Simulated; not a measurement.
# W2Mg2, a composed functional: a self-consistent calculation at fixed positions

Program: an electronic-structure code (development build), plane waves with its own PAW datasets. The cell is strained, with displaced atoms. It was generated, and needn't be a real material.

## Input

Lengths are in Å, energies in eV and positions fractional. Keys for the starting density, mixing and convergence are left out.

```yaml
crystal:
  lattice:
    - [4.830222, -0.066774, -0.075789]
    - [-0.080757, 5.883441, -0.048027]
    - [-0.050425, -0.042152, 4.907825]
  atoms:
    - { symbol: W, position: [0.960091, 0.140313, 0.277311] }
    - { symbol: W, position: [0.016019, 0.884398, 0.868796] }
    - { symbol: Mg, position: [0.52033, 0.583944, 0.165251] }
    - { symbol: Mg, position: [0.563158, 0.328575, 0.808288] }
kpoints:
  mp_grid: { grid: [2, 2, 2], shift: [0, 0, 0] }
magnetization:
  spin_polarized: false
scf:
  occupations: { method: gaussian, width: 0.0334 }
hamiltonian:
  pseudopotentials: { kind: paw }
  xc: { preset: r2scan0, exx: 0.285 }
basis:
  ecutwfc: 500
```

## Result

The hybrid ran on the mesh above. Its free energy and density were then corrected to a 4×3×4 mesh, by adding the change that an r2SCAN run showed between the two meshes.

- Free energy: -24625.6560 eV per cell, -6156.4140 eV per atom (its zero depends on the PAW datasets)
- Valence electrons: 48
- k-points at the start of the run: 8
- Spin: not polarised

Electrons near each atom are the smooth valence density's integral over a sphere (radii in Å: W 1.40, Mg 1.40). The spheres may overlap, only waves up to 11 Å⁻¹ are summed, and the values aren't ionic charges.

| Atom | Electrons |
|---|---|
| W 1 | 11.96 |
| W 2 | 11.96 |
| Mg 3 | 8.76 |
| Mg 4 | 8.75 |

Long-wave Fourier components of the smooth valence density, as its integral over the cell times exp(-iG·r), in electrons:

| h k l | d, Å | Re | Im |
|---|---|---|---|
| 0 1 0 | 5.881 | 4.41 | -4.60 |
| 0 0 1 | 4.906 | 13.0 | -2.18 |
| 1 0 0 | 4.828 | 4.86 | 5.94 |
| 0 1 -1 | 3.800 | 0.32 | 3.11 |
| 1 -1 0 | 3.784 | 17.9 | -3.14 |
| 0 1 1 | 3.736 | -2.49 | 6.19 |
| 1 1 0 | 3.682 | 26.3 | 0.10 |
| 1 0 -1 | 3.487 | -2.62 | 2.68 |
| 1 0 1 | 3.397 | -1.17 | -1.27 |
| 1 -1 -1 | 3.010 | -12.4 | -1.38 |
| 1 1 -1 | 2.989 | 22.8 | 4.11 |
| 1 -1 1 | 2.982 | 25.2 | -10.1 |
| 0 2 0 | 2.941 | -0.53 | -0.14 |
| 1 1 1 | 2.902 | -6.75 | 1.57 |

This state isn't known to be the ground state.
